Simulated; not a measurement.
# TlClO4, revPBE: a self-consistent calculation at fixed positions

Program: an electronic-structure code (development build), plane waves with its own PAW datasets. The cell is a known structure type with other elements put in, at an estimated volume, with no exact symmetry. It was generated, and needn't be a real material.

## Input

Lengths are in Å, energies in eV and positions fractional. Keys for the starting density, mixing and convergence are left out.

```yaml
crystal:
  lattice:
    - [-0.00147856, 3.93036337, 3.92237245]
    - [3.92506746, -0.00802937, 3.92892326]
    - [3.9166171, 3.9284638, 0.000421]
  atoms:
    - { symbol: Tl, position: [0.478937, 0.525633, 0.504536] }
    - { symbol: Cl, position: [0.995888, 0.989529, 0.009535] }
    - { symbol: O, position: [0.130569, 0.130933, 0.129904] }
    - { symbol: O, position: [0.621585, 0.121954, 0.129299] }
    - { symbol: O, position: [0.125623, 0.133477, 0.619069] }
    - { symbol: O, position: [0.121464, 0.63031, 0.125754] }
kpoints:
  mp_grid: { grid: [4, 4, 4], shift: [0.5, 0.0, 0.5] }
magnetization:
  spin_polarized: false
scf:
  occupations: { method: fermi_dirac }
  lower_state_search: "off"
hamiltonian:
  pseudopotentials: { kind: paw }
  xc: revpbe
basis:
  ecutwfc: 420
```

## Result

- Free energy: -14800.4135 eV per cell, -2466.7356 eV per atom (its zero depends on the PAW datasets)
- Energy extrapolated to zero smearing: -14800.4122 eV per cell
- Valence electrons: 44
- k-points at the start of the run: 32
- Spin: not polarised

Electrons near each atom are the smooth valence density's integral over a sphere (radii in Å: Tl 1.40, Cl 1.28, O 0.95). The spheres may overlap, only waves up to 11 Å⁻¹ are summed, and the values aren't ionic charges.

| Atom | Electrons |
|---|---|
| Tl 1 | 11.07 |
| Cl 2 | 7.24 |
| O 3 | 5.42 |
| O 4 | 5.50 |
| O 5 | 5.44 |
| O 6 | 5.57 |

Long-wave Fourier components of the smooth valence density, as its integral over the cell times exp(-iG·r), in electrons:

| h k l | d, Å | Re | Im |
|---|---|---|---|
| 0 1 0 | 4.543 | 2.68 | -5.80 |
| 1 0 0 | 4.533 | 2.61 | -8.70 |
| 1 1 1 | 4.531 | 2.36 | 8.41 |
| 0 0 1 | 4.530 | 2.26 | -7.79 |
| 1 0 1 | 3.933 | 12.5 | 0.78 |
| 1 1 0 | 3.925 | 12.1 | 0.08 |
| 0 1 1 | 3.922 | 12.7 | -1.62 |
| 0 1 -1 | 2.781 | 8.80 | 0.16 |
| 1 -1 0 | 2.781 | 8.60 | 1.71 |
| 1 2 1 | 2.777 | 8.73 | -0.49 |
| 2 1 1 | 2.776 | 8.88 | 0.99 |
| 1 1 2 | 2.774 | 8.88 | -0.28 |
| 1 0 -1 | 2.772 | 8.77 | 1.31 |
| 1 -1 1 | 2.374 | -8.49 | 3.30 |

This state isn't known to be the ground state.
